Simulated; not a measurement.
# LuBi2O4Sr, PBE: a self-consistent calculation at fixed positions

Program: an electronic-structure code (development build), plane waves with its own PAW datasets. The cell is a known structure type with other elements put in, then strained and with its atoms displaced. It was generated, and needn't be a real material.

## Input

Lengths are in Å, energies in eV and positions fractional. Keys for the starting density, mixing and convergence are left out.

```yaml
crystal:
  lattice:
    - [3.885543, -0.056182, -0.066029]
    - [-0.056182, 3.951804, -0.094631]
    - [-0.156786, -0.224701, 9.257227]
  atoms:
    - { symbol: Lu, position: [0.977831, 0.963849, 0.997869] }
    - { symbol: Bi, position: [0.470561, 0.496208, 0.735697] }
    - { symbol: Bi, position: [0.535081, 0.504757, 0.257917] }
    - { symbol: O, position: [0.478625, 0.028609, 0.852861] }
    - { symbol: O, position: [0.965694, 0.495894, 0.855437] }
    - { symbol: O, position: [0.509231, 0.991552, 0.158645] }
    - { symbol: O, position: [0.004603, 0.49746, 0.145088] }
    - { symbol: Sr, position: [0.019244, 0.986281, 0.497772] }
kpoints:
  mp_grid: { grid: [5, 5, 2], shift: [0.5, 0.0, 0.5] }
magnetization:
  spin_polarized: false
scf:
  occupations: { method: fermi_dirac }
  lower_state_search: "off"
hamiltonian:
  pseudopotentials: { kind: paw }
  xc: pbe
basis:
  ecutwfc: 420
```

## Result

- Free energy: -45341.0679 eV per cell, -5667.6335 eV per atom (its zero depends on the PAW datasets)
- Energy extrapolated to zero smearing: -45341.0039 eV per cell
- Valence electrons: 89
- k-points at the start of the run: 25
- Spin: not polarised

Electrons near each atom are the smooth valence density's integral over a sphere (radii in Å: Lu 1.40, Bi 1.40, O 0.95, Sr 1.40). The spheres may overlap, only waves up to 11 Å⁻¹ are summed, and the values aren't ionic charges.

| Atom | Electrons |
|---|---|
| Lu 1 | 22.87 |
| Bi 2 | 12.88 |
| Bi 3 | 12.96 |
| O 4 | 5.67 |
| O 5 | 5.69 |
| O 6 | 5.69 |
| O 7 | 5.70 |
| Sr 8 | 8.10 |

Long-wave Fourier components of the smooth valence density, as its integral over the cell times exp(-iG·r), in electrons:

| h k l | d, Å | Re | Im |
|---|---|---|---|
| 0 0 1 | 9.245 | 26.7 | -0.08 |
| 0 0 2 | 4.622 | -0.46 | 0.14 |
| 0 1 0 | 3.947 | 5.03 | 4.12 |
| 1 0 0 | 3.883 | 5.80 | 2.90 |
| 0 1 -1 | 3.696 | 12.5 | 3.33 |
| 1 0 -1 | 3.625 | 11.5 | 3.41 |
| 0 1 1 | 3.567 | 15.2 | 3.21 |
| 1 0 1 | 3.536 | 18.4 | 3.87 |
| 0 0 3 | 3.082 | -1.13 | 1.74 |
| 0 1 -2 | 3.077 | 35.9 | 3.06 |
| 1 0 -2 | 3.026 | 38.7 | 0.52 |
| 0 1 2 | 2.932 | 36.1 | 5.57 |
| 1 0 2 | 2.923 | 36.1 | 2.35 |
| 1 -1 0 | 2.810 | 17.9 | -4.01 |

This state isn't known to be the ground state.
